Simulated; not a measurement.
# KCdO6N3, a composed functional: a self-consistent calculation at fixed positions

Program: an electronic-structure code (development build), plane waves with its own PAW datasets. The cell matches entry 1531098 of the Crystallography Open Database, at 0.972 times its volume per atom.

## Input

Lengths are in Å, energies in eV and positions fractional. Keys for the starting density, mixing and convergence are left out.

```yaml
crystal:
  lattice:
    - [3.75792, 2.169637, 3.013615]
    - [-3.75792, 2.169637, 3.013615]
    - [0.0, -4.339274, 3.013615]
  atoms:
    - { symbol: K, position: [0.6396, 0.6395, 0.6396] }
    - { symbol: Cd, position: [0.1096, 0.1095, 0.1096] }
    - { symbol: O, position: [0.9275, 0.1641, 0.6814] }
    - { symbol: O, position: [0.6814, 0.9275, 0.1641] }
    - { symbol: O, position: [0.1641, 0.6814, 0.9275] }
    - { symbol: "N", position: [0.1245, 0.1745, 0.5631] }
    - { symbol: "N", position: [0.5631, 0.1245, 0.1745] }
    - { symbol: "N", position: [0.1745, 0.5631, 0.1245] }
    - { symbol: O, position: [0.3232, 0.1657, 0.6846] }
    - { symbol: O, position: [0.6846, 0.3232, 0.1657] }
    - { symbol: O, position: [0.1657, 0.6846, 0.3232] }
kpoints:
  mp_grid: { grid: [4, 4, 4], shift: [0.5, 0.5, 0.5] }
magnetization:
  spin_polarized: false
scf:
  occupations: { method: fermi_dirac }
  lower_state_search: "off"
hamiltonian:
  pseudopotentials: { kind: paw }
  xc:
    exchange: { pbe: { weight: 1.0, kappa: 0.691, mu: 0.1071 } }
    correlation: { pbe: { weight: 1.0, beta: 0.0796 } }
basis:
  ecutwfc: 420
```

## Result

- Free energy: -14125.1793 eV per cell, -1284.1072 eV per atom (its zero depends on the PAW datasets)
- Energy extrapolated to zero smearing: -14125.1793 eV per cell
- Valence electrons: 80
- k-points at the start of the run: 32
- Spin: not polarised

Electrons near each atom are the smooth valence density's integral over a sphere (radii in Å: K 1.40, Cd 1.40, O 0.95, N 1.02). The spheres may overlap, only waves up to 11 Å⁻¹ are summed, and the values aren't ionic charges.

| Atom | Electrons |
|---|---|
| K 1 | 7.78 |
| Cd 2 | 18.64 |
| O 3 | 6.01 |
| O 4 | 6.01 |
| O 5 | 6.01 |
| N 6 | 6.24 |
| N 7 | 6.24 |
| N 8 | 6.24 |
| O 9 | 5.99 |
| O 10 | 5.99 |
| O 11 | 5.99 |

Long-wave Fourier components of the smooth valence density, as its integral over the cell times exp(-iG·r), in electrons:

| h k l | d, Å | Re | Im |
|---|---|---|---|
| 0 0 1 | 5.282 | 13.3 | -12.6 |
| 1 0 0 | 5.282 | 13.3 | -12.6 |
| 0 1 0 | 5.282 | 13.3 | -12.6 |
| 0 1 -1 | 3.758 | 8.97 | 2.94 |
| 1 0 -1 | 3.758 | 8.97 | -2.93 |
| 1 -1 0 | 3.758 | 8.97 | 2.91 |
| 1 1 0 | 3.713 | 4.94 | -9.46 |
| 1 0 1 | 3.713 | 4.92 | -9.46 |
| 0 1 1 | 3.713 | 4.94 | -9.46 |
| 1 1 -1 | 3.062 | -2.87 | 7.34 |
| 1 -1 1 | 3.062 | -2.88 | 7.34 |
| 1 -1 -1 | 3.062 | -2.87 | -7.35 |
| 1 1 1 | 3.014 | 11.7 | -0.90 |
| 0 0 2 | 2.641 | -7.18 | -29.8 |

This state isn't known to be the ground state.
